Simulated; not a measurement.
# DyRu3B2, PBE: a self-consistent calculation at fixed positions

Program: an electronic-structure code (development build), plane waves with its own PAW datasets. The cell is disordered. It was generated, and needn't be a real material.

## Input

Lengths are in Å, energies in eV and positions fractional. Keys for the starting density, mixing and convergence are left out.

```yaml
crystal:
  lattice:
    - [3.932901, 2.755674, -0.684922]
    - [-1.015519, 3.957784, 0.206549]
    - [0.503018, 1.36824, 4.689875]
  atoms:
    - { symbol: Dy, position: [0.525272, 0.073521, 0.9616] }
    - { symbol: Ru, position: [0.769105, 0.354302, 0.297161] }
    - { symbol: Ru, position: [0.109631, 0.727272, 0.110139] }
    - { symbol: Ru, position: [0.292581, 0.121074, 0.472401] }
    - { symbol: B, position: [0.096671, 0.572629, 0.724701] }
    - { symbol: B, position: [0.918856, 0.253478, 0.72829] }
kpoints:
  mp_grid: { grid: [4, 5, 4], shift: [0.0, 0.0, 0.5] }
magnetization:
  spin_polarized: false
scf:
  occupations: { method: fermi_dirac }
  lower_state_search: "off"
hamiltonian:
  pseudopotentials: { kind: paw }
  xc: pbe
basis:
  ecutwfc: 420
```

## Result

- Free energy: -28546.3219 eV per cell, -4757.7203 eV per atom (its zero depends on the PAW datasets)
- Energy extrapolated to zero smearing: -28545.9600 eV per cell
- Valence electrons: 74
- k-points at the start of the run: 40
- Spin: not polarised

Electrons near each atom are the smooth valence density's integral over a sphere (radii in Å: Dy 1.40, Ru 1.40, B 1.15). The spheres may overlap, only waves up to 11 Å⁻¹ are summed, and the values aren't ionic charges.

| Atom | Electrons |
|---|---|
| Dy 1 | 18.37 |
| Ru 2 | 15.17 |
| Ru 3 | 15.30 |
| Ru 4 | 15.36 |
| B 5 | 2.68 |
| B 6 | 2.99 |

Long-wave Fourier components of the smooth valence density, as its integral over the cell times exp(-iG·r), in electrons:

| h k l | d, Å | Re | Im |
|---|---|---|---|
| 0 0 1 | 4.697 | 8.57 | -14.5 |
| 1 0 0 | 4.560 | -4.22 | -5.33 |
| 0 1 0 | 3.699 | 11.0 | -13.1 |
| 1 1 0 | 3.481 | -7.26 | 4.20 |
| 0 1 1 | 3.392 | 5.11 | 19.4 |
| 1 0 1 | 3.284 | -1.22 | -2.60 |
| 1 0 -1 | 3.259 | -8.23 | 10.2 |
| 1 1 1 | 3.234 | -3.91 | 10.2 |
| 0 1 -1 | 2.582 | 4.81 | 3.17 |
| 1 -1 0 | 2.501 | -20.6 | -18.6 |
| 1 1 -1 | 2.499 | 2.74 | 26.1 |
| 1 -1 -1 | 2.395 | -7.39 | -4.88 |
| 0 0 2 | 2.348 | 9.78 | 3.68 |
| 2 1 0 | 2.305 | 18.2 | 6.91 |

This state isn't known to be the ground state.
